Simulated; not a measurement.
# Pd2Ga2B2, r2SCAN: a self-consistent calculation at fixed positions

Program: an electronic-structure code (development build), plane waves with its own PAW datasets. The cell is a known structure type with other elements put in, at an estimated volume. It was generated, and needn't be a real material.

## Input

Lengths are in Å, energies in eV and positions fractional. Keys for the starting density, mixing and convergence are left out.

```yaml
crystal:
  lattice:
    - [3.004724, 0.0, 0.0]
    - [0.0, 3.004724, 0.0]
    - [0.0, 0.0, 7.576248]
  atoms:
    - { symbol: Pd, position: [0.75, 0.75, 0.73063] }
    - { symbol: Pd, position: [0.25, 0.25, 0.26937] }
    - { symbol: Ga, position: [0.25, 0.25, 0.9146] }
    - { symbol: Ga, position: [0.75, 0.75, 0.0854] }
    - { symbol: B, position: [0.75, 0.75, 0.4152] }
    - { symbol: B, position: [0.25, 0.25, 0.5848] }
kpoints:
  mp_grid: { grid: [6, 6, 3], shift: [0.0, 0.0, 0.0] }
magnetization:
  spin_polarized: false
scf:
  occupations: { method: fermi_dirac }
  lower_state_search: "off"
hamiltonian:
  pseudopotentials: { kind: paw }
  xc: r2scan
basis:
  ecutwfc: 500
```

## Result

- Free energy: -21862.2048 eV per cell, -3643.7008 eV per atom (its zero depends on the PAW datasets)
- Energy extrapolated to zero smearing: -21862.1753 eV per cell
- Valence electrons: 68
- k-points at the start of the run: 20
- Spin: not polarised

Electrons near each atom are the smooth valence density's integral over a sphere (radii in Å: Pd 1.40, Ga 1.40, B 1.15). The spheres may overlap, only waves up to 11 Å⁻¹ are summed, and the values aren't ionic charges.

| Atom | Electrons |
|---|---|
| Pd 1 | 17.78 |
| Pd 2 | 17.78 |
| Ga 3 | 12.73 |
| Ga 4 | 12.73 |
| B 5 | 2.44 |
| B 6 | 2.44 |

Long-wave Fourier components of the smooth valence density, as its integral over the cell times exp(-iG·r), in electrons:

| h k l | d, Å | Re | Im |
|---|---|---|---|
| 0 0 1 | 7.576 | 12.2 | 0.00 |
| 0 0 2 | 3.788 | -14.9 | 0.00 |
| 0 1 1 | 2.793 | -11.7 | 0.00 |
| 0 1 -1 | 2.793 | 11.7 | 0.00 |
| 1 0 1 | 2.793 | -11.7 | 0.00 |
| 1 0 -1 | 2.793 | 11.7 | 0.00 |
| 0 0 3 | 2.525 | 6.51 | 0.00 |
| 0 1 2 | 2.354 | 16.8 | 0.00 |
| 0 1 -2 | 2.354 | -16.8 | 0.00 |
| 1 0 2 | 2.354 | 16.8 | 0.00 |
| 1 0 -2 | 2.354 | -16.8 | 0.00 |
| 1 1 0 | 2.125 | -31.6 | 0.00 |
| 1 -1 0 | 2.125 | 31.6 | 0.00 |
| 1 1 1 | 2.046 | -9.55 | 0.00 |

This state isn't known to be the ground state.
